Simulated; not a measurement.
# SrMg4Be3, PBE: a self-consistent calculation at fixed positions

Program: an electronic-structure code (development build), plane waves with its own PAW datasets. The cell is a known structure type with other elements put in, at an estimated volume. It was generated, and needn't be a real material.

## Input

Lengths are in Å, energies in eV and positions fractional. Keys for the starting density, mixing and convergence are left out.

```yaml
crystal:
  lattice:
    - [4.298351, 0.0, 0.0]
    - [0.0, 4.298351, 0.0]
    - [0.0, 0.0, 8.113388]
  atoms:
    - { symbol: Sr, position: [0.0, 0.0, 0.0] }
    - { symbol: Mg, position: [0.0, 0.5, 0.31879] }
    - { symbol: Mg, position: [0.5, 0.0, 0.31879] }
    - { symbol: Mg, position: [0.0, 0.5, 0.68121] }
    - { symbol: Mg, position: [0.5, 0.0, 0.68121] }
    - { symbol: Be, position: [0.0, 0.0, 0.5] }
    - { symbol: Be, position: [0.5, 0.5, 0.14723] }
    - { symbol: Be, position: [0.5, 0.5, 0.85277] }
kpoints:
  mp_grid: { grid: [4, 4, 3], shift: [0.0, 0.0, 0.5] }
magnetization:
  spin_polarized: false
scf:
  occupations: { method: fermi_dirac, width: 0.0526 }
  lower_state_search: "off"
hamiltonian:
  pseudopotentials: { kind: paw }
  xc: pbe
basis:
  ecutwfc: 420
```

## Result

- Free energy: -11514.8895 eV per cell, -1439.3612 eV per atom (its zero depends on the PAW datasets)
- Energy extrapolated to zero smearing: -11514.8637 eV per cell
- Valence electrons: 56
- k-points at the start of the run: 12
- Spin: not polarised

Electrons near each atom are the smooth valence density's integral over a sphere (radii in Å: Sr 1.40, Mg 1.40, Be 1.31). The spheres may overlap, only waves up to 11 Å⁻¹ are summed, and the values aren't ionic charges.

| Atom | Electrons |
|---|---|
| Sr 1 | 8.09 |
| Mg 2 | 9.07 |
| Mg 3 | 9.07 |
| Mg 4 | 9.07 |
| Mg 5 | 9.07 |
| Be 6 | 1.79 |
| Be 7 | 1.70 |
| Be 8 | 1.70 |

Long-wave Fourier components of the smooth valence density, as its integral over the cell times exp(-iG·r), in electrons:

| h k l | d, Å | Re | Im |
|---|---|---|---|
| 0 0 1 | 8.113 | -6.61 | 0.00 |
| 0 1 0 | 4.298 | 5.33 | 0.00 |
| 1 0 0 | 4.298 | 5.33 | 0.00 |
| 0 0 2 | 4.057 | -14.1 | 0.00 |
| 0 1 1 | 3.798 | 3.76 | 0.00 |
| 0 1 -1 | 3.798 | 3.76 | 0.00 |
| 1 0 1 | 3.798 | 3.76 | 0.00 |
| 1 0 -1 | 3.798 | 3.76 | 0.00 |
| 1 1 0 | 3.039 | -22.1 | 0.00 |
| 1 -1 0 | 3.039 | -22.1 | 0.00 |
| 0 1 2 | 2.950 | 5.37 | 0.00 |
| 0 1 -2 | 2.950 | 5.37 | 0.00 |
| 1 0 2 | 2.950 | 5.37 | 0.00 |
| 1 0 -2 | 2.950 | 5.37 | 0.00 |

This state isn't known to be the ground state.
